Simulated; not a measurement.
# Cu4F8, r2SCAN: a self-consistent calculation at fixed positions

Program: an electronic-structure code (development build), plane waves with its own PAW datasets. The cell is strained, with displaced atoms. It was generated, and needn't be a real material.

## Input

Lengths are in Å, energies in eV and positions fractional. Keys for the starting density, mixing and convergence are left out.

```yaml
crystal:
  lattice:
    - [6.58984, -0.006499, -0.016361]
    - [-0.004487, 4.54474, -0.000683]
    - [0.524909, -0.001215, 4.553656]
  atoms:
    - { symbol: Cu, position: [0.998606, 0.978421, 0.995019] }
    - { symbol: Cu, position: [0.475807, 0.976248, 0.987493] }
    - { symbol: Cu, position: [0.24933, 0.49272, 0.467671] }
    - { symbol: Cu, position: [0.758876, 0.501578, 0.465216] }
    - { symbol: F, position: [0.463596, 0.27641, 0.283607] }
    - { symbol: F, position: [0.975181, 0.254138, 0.319259] }
    - { symbol: F, position: [0.250982, 0.798455, 0.242573] }
    - { symbol: F, position: [0.731432, 0.789397, 0.24567] }
    - { symbol: F, position: [0.017992, 0.701704, 0.68133] }
    - { symbol: F, position: [0.524094, 0.660571, 0.672477] }
    - { symbol: F, position: [0.242454, 0.203701, 0.785343] }
    - { symbol: F, position: [0.698715, 0.217135, 0.8116] }
kpoints:
  mp_grid: { grid: [3, 4, 4], shift: [0.5, 0.5, 0.5] }
magnetization:
  spin_polarized: false
scf:
  occupations: { method: fermi_dirac }
  lower_state_search: "off"
hamiltonian:
  pseudopotentials: { kind: paw }
  xc: r2scan
basis:
  ecutwfc: 500
```

## Result

- Free energy: -32998.7655 eV per cell, -2749.8971 eV per atom (its zero depends on the PAW datasets)
- Energy extrapolated to zero smearing: -32998.6360 eV per cell
- Valence electrons: 132
- k-points at the start of the run: 24
- Spin: not polarised

Electrons near each atom are the smooth valence density's integral over a sphere (radii in Å: Cu 1.40, F 0.96). The spheres may overlap, only waves up to 11 Å⁻¹ are summed, and the values aren't ionic charges.

| Atom | Electrons |
|---|---|
| Cu 1 | 18.51 |
| Cu 2 | 18.72 |
| Cu 3 | 19.38 |
| Cu 4 | 19.58 |
| F 5 | 6.75 |
| F 6 | 6.74 |
| F 7 | 6.80 |
| F 8 | 6.81 |
| F 9 | 6.74 |
| F 10 | 6.74 |
| F 11 | 6.72 |
| F 12 | 6.71 |

Long-wave Fourier components of the smooth valence density, as its integral over the cell times exp(-iG·r), in electrons:

| h k l | d, Å | Re | Im |
|---|---|---|---|
| 1 0 0 | 6.548 | -1.26 | -3.12 |
| 0 0 1 | 4.555 | -4.65 | -6.21 |
| 0 1 0 | 4.545 | -0.16 | 2.76 |
| 1 0 1 | 3.953 | -2.09 | -2.87 |
| 1 -1 0 | 3.737 | 2.33 | -4.37 |
| 1 1 0 | 3.730 | -0.28 | -1.93 |
| 1 0 -1 | 3.557 | -2.56 | -0.50 |
| 2 0 0 | 3.274 | -0.44 | 2.32 |
| 0 1 -1 | 3.218 | 60.2 | -3.40 |
| 0 1 1 | 3.217 | 62.6 | 5.11 |
| 1 -1 1 | 2.985 | 1.15 | -3.94 |
| 1 1 1 | 2.980 | 0.42 | -0.47 |
| 2 0 1 | 2.812 | 52.3 | 10.4 |
| 1 -1 -1 | 2.802 | -4.44 | -3.03 |

This state isn't known to be the ground state.
